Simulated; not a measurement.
# Cd3Ho, r2SCAN: a self-consistent calculation at fixed positions

Program: an electronic-structure code (development build), plane waves with its own PAW datasets. The cell is a known structure type with other elements put in, at an estimated volume. It was generated, and needn't be a real material.

## Input

Lengths are in Å, energies in eV and positions fractional. Keys for the starting density, mixing and convergence are left out.

```yaml
crystal:
  lattice:
    - [4.459089, 0.0, 0.0]
    - [0.0, 4.459089, 0.0]
    - [0.0, 0.0, 4.459089]
  atoms:
    - { symbol: Cd, position: [0.0, 0.5, 0.5] }
    - { symbol: Cd, position: [0.5, 0.0, 0.5] }
    - { symbol: Cd, position: [0.5, 0.5, 0.0] }
    - { symbol: Ho, position: [0.0, 0.0, 0.0] }
kpoints:
  mp_grid: { grid: [4, 4, 4], shift: [0.0, 0.0, 0.0] }
magnetization:
  spin_polarized: false
scf:
  occupations: { method: fermi_dirac, width: 0.1275 }
  lower_state_search: standard
hamiltonian:
  pseudopotentials: { kind: paw }
  xc: r2scan
basis:
  ecutwfc: 500
```

## Result

- Free energy: -36133.4538 eV per cell, -9033.3634 eV per atom (its zero depends on the PAW datasets)
- Energy extrapolated to zero smearing: -36133.1460 eV per cell
- Valence electrons: 81
- k-points at the start of the run: 36 (the crystal's symmetry wasn't imposed)
- Spin: not polarised

Electrons near each atom are the smooth valence density's integral over a sphere (radii in Å: Cd 1.40, Ho 1.40). The spheres may overlap, only waves up to 11 Å⁻¹ are summed, and the values aren't ionic charges.

| Atom | Electrons |
|---|---|
| Cd 1 | 18.84 |
| Cd 2 | 18.84 |
| Cd 3 | 18.84 |
| Ho 4 | 18.95 |

Long-wave Fourier components of the smooth valence density, as its integral over the cell times exp(-iG·r), in electrons:

| h k l | d, Å | Re | Im |
|---|---|---|---|
| 0 0 1 | 4.459 | 0.27 | 0.00 |
| 0 1 0 | 4.459 | 0.27 | 0.00 |
| 1 0 0 | 4.459 | 0.27 | 0.00 |
| 0 1 1 | 3.153 | 0.04 | 0.00 |
| 0 1 -1 | 3.153 | 0.03 | 0.00 |
| 1 0 1 | 3.153 | 0.04 | 0.00 |
| 1 0 -1 | 3.153 | 0.03 | 0.00 |
| 1 1 0 | 3.153 | 0.04 | 0.00 |
| 1 -1 0 | 3.153 | 0.03 | 0.00 |
| 1 1 1 | 2.575 | 47.9 | 0.00 |
| 1 1 -1 | 2.575 | 47.9 | 0.00 |
| 1 -1 1 | 2.575 | 47.9 | 0.00 |
| 1 -1 -1 | 2.575 | 47.9 | 0.00 |
| 0 0 2 | 2.229 | 42.0 | 0.00 |

This state isn't known to be the ground state.
